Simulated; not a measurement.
# P4Ge4Bi2Si2Se4, a composed functional: a self-consistent calculation at fixed positions

Program: an electronic-structure code (development build), plane waves with its own PAW datasets. The cell is a stack of two films. It was generated, and needn't be a real material.

## Input

Lengths are in Å, energies in eV and positions fractional. Keys for the starting density, mixing and convergence are left out.

```yaml
crystal:
  lattice:
    - [4.13821, 0.158542, -0.020894]
    - [2.232337, 4.520015, -0.046261]
    - [-0.106404, -0.177147, 21.767592]
  atoms:
    - { symbol: P, position: [0.999821, 0.530133, 0.068658] }
    - { symbol: P, position: [0.004341, 0.547782, 0.276247] }
    - { symbol: P, position: [0.775808, 0.098048, 0.159245] }
    - { symbol: P, position: [0.772285, 0.110553, 0.383777] }
    - { symbol: Ge, position: [0.415454, 0.871565, 0.043721] }
    - { symbol: Ge, position: [0.423907, 0.895194, 0.271753] }
    - { symbol: Ge, position: [0.557364, 0.625253, 0.154037] }
    - { symbol: Ge, position: [0.484968, 0.601763, 0.38445] }
    - { symbol: Bi, position: [0.79484, 0.14763, 0.564295] }
    - { symbol: Bi, position: [0.589352, 0.754436, 0.810899] }
    - { symbol: Si, position: [0.208586, 0.422948, 0.689183] }
    - { symbol: Si, position: [0.866866, 0.12173, 0.952793] }
    - { symbol: Se, position: [0.547289, 0.725348, 0.626065] }
    - { symbol: Se, position: [0.221701, 0.47487, 0.87165] }
    - { symbol: Se, position: [0.148386, 0.497435, 0.504052] }
    - { symbol: Se, position: [0.838688, 0.094786, 0.769546] }
kpoints:
  mp_grid: { grid: [5, 4, 1], shift: [0.0, 0.5, 0.0] }
magnetization:
  spin_polarized: false
scf:
  occupations: { method: fermi_dirac, width: 0.0192 }
  lower_state_search: "off"
hamiltonian:
  pseudopotentials: { kind: paw }
  xc: { exchange: r2scan, correlation: pbe }
basis:
  ecutwfc: 500
```

## Result

- Free energy: -68241.1509 eV per cell, -4265.0719 eV per atom (its zero depends on the PAW datasets)
- Energy extrapolated to zero smearing: -68241.1450 eV per cell
- Valence electrons: 178
- k-points at the start of the run: 10
- Spin: not polarised

Electrons near each atom are the smooth valence density's integral over a sphere (radii in Å: P 1.39, Ge 1.40, Bi 1.40, Si 1.40, Se 1.40). The spheres may overlap, only waves up to 11 Å⁻¹ are summed, and the values aren't ionic charges.

| Atom | Electrons |
|---|---|
| P 1 | 4.35 |
| P 2 | 4.29 |
| P 3 | 4.13 |
| P 4 | 4.26 |
| Ge 5 | 12.78 |
| Ge 6 | 12.76 |
| Ge 7 | 12.82 |
| Ge 8 | 12.72 |
| Bi 9 | 12.60 |
| Bi 10 | 12.74 |
| Si 11 | 2.62 |
| Si 12 | 2.53 |
| Se 13 | 14.95 |
| Se 14 | 15.00 |
| Se 15 | 14.93 |
| Se 16 | 15.09 |

Long-wave Fourier components of the smooth valence density, as its integral over the cell times exp(-iG·r), in electrons:

| h k l | d, Å | Re | Im |
|---|---|---|---|
| 0 0 1 | 21.765 | -8.28 | 10.7 |
| 0 0 2 | 10.882 | -7.94 | -2.15 |
| 0 0 3 | 7.255 | -22.1 | -0.24 |
| 0 0 4 | 5.441 | -9.18 | -36.0 |
| 0 1 0 | 4.431 | -12.3 | 30.9 |
| 0 1 -1 | 4.355 | -3.65 | 3.72 |
| 0 0 5 | 4.353 | 14.2 | -3.63 |
| 0 1 1 | 4.329 | 22.0 | 10.1 |
| 0 1 -2 | 4.126 | -23.7 | 3.21 |
| 0 1 2 | 4.082 | -9.18 | -20.0 |
| 1 1 0 | 3.855 | 7.54 | -19.8 |
| 0 1 -3 | 3.808 | 18.9 | 14.4 |
| 1 1 -1 | 3.806 | 11.2 | -10.1 |
| 1 1 1 | 3.786 | -30.1 | -8.15 |

This state isn't known to be the ground state.
